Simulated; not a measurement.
# K2GaCl6, PBEsol: a self-consistent calculation at fixed positions

Program: an electronic-structure code (development build), plane waves with its own PAW datasets. The cell is a known structure type with other elements put in, at an estimated volume, with no exact symmetry. It was generated, and needn't be a real material.

## Input

Lengths are in Å, energies in eV and positions fractional. Keys for the starting density, mixing and convergence are left out.

```yaml
crystal:
  lattice:
    - [0.03483439, 5.13143605, 5.17320662]
    - [4.8212496, 0.00409468, 5.20394634]
    - [4.84467187, 5.18559903, -0.01932858]
  atoms:
    - { symbol: K, position: [0.271439, 0.234532, 0.253888] }
    - { symbol: K, position: [0.731881, 0.759986, 0.73364] }
    - { symbol: Ga, position: [0.993047, 0.987183, 0.999011] }
    - { symbol: Cl, position: [0.73685, 0.25105, 0.243098] }
    - { symbol: Cl, position: [0.246936, 0.743485, 0.238242] }
    - { symbol: Cl, position: [0.280821, 0.733629, 0.764815] }
    - { symbol: Cl, position: [0.78852, 0.219953, 0.76925] }
    - { symbol: Cl, position: [0.222541, 0.251196, 0.779463] }
    - { symbol: Cl, position: [0.742934, 0.757893, 0.249978] }
kpoints:
  mp_grid: { grid: [3, 3, 3], shift: [0.0, 0.0, 0.0] }
magnetization:
  spin_polarized: false
scf:
  occupations: { method: fermi_dirac }
  lower_state_search: "off"
hamiltonian:
  pseudopotentials: { kind: paw }
  xc: pbesol
basis:
  ecutwfc: 420
```

## Result

- Free energy: -13151.4994 eV per cell, -1461.2777 eV per atom (its zero depends on the PAW datasets)
- Energy extrapolated to zero smearing: -13151.3791 eV per cell
- Valence electrons: 73
- k-points at the start of the run: 14
- Spin: not polarised

Electrons near each atom are the smooth valence density's integral over a sphere (radii in Å: K 1.40, Ga 1.40, Cl 1.28). The spheres may overlap, only waves up to 11 Å⁻¹ are summed, and the values aren't ionic charges.

| Atom | Electrons |
|---|---|
| K 1 | 7.78 |
| K 2 | 7.78 |
| Ga 3 | 11.97 |
| Cl 4 | 6.10 |
| Cl 5 | 6.10 |
| Cl 6 | 6.13 |
| Cl 7 | 6.19 |
| Cl 8 | 6.10 |
| Cl 9 | 6.13 |

Long-wave Fourier components of the smooth valence density, as its integral over the cell times exp(-iG·r), in electrons:

| h k l | d, Å | Re | Im |
|---|---|---|---|
| 0 0 1 | 5.865 | 13.5 | -0.12 |
| 1 1 1 | 5.838 | 16.4 | 1.44 |
| 0 1 0 | 5.827 | 13.0 | 1.00 |
| 1 0 0 | 5.783 | 10.2 | 0.50 |
| 1 1 0 | 5.198 | 8.13 | 0.35 |
| 1 0 1 | 5.156 | 8.58 | 0.93 |
| 0 1 1 | 4.815 | 7.88 | -0.40 |
| 0 1 -1 | 3.679 | 12.7 | -0.67 |
| 2 1 1 | 3.643 | 12.2 | 1.66 |
| 1 1 2 | 3.540 | 12.7 | 2.26 |
| 1 2 1 | 3.537 | 12.3 | 3.80 |
| 1 0 -1 | 3.528 | 12.7 | -2.37 |
| 1 -1 0 | 3.499 | 12.7 | 3.22 |
| 1 1 -1 | 3.119 | 8.15 | 0.79 |

This state isn't known to be the ground state.
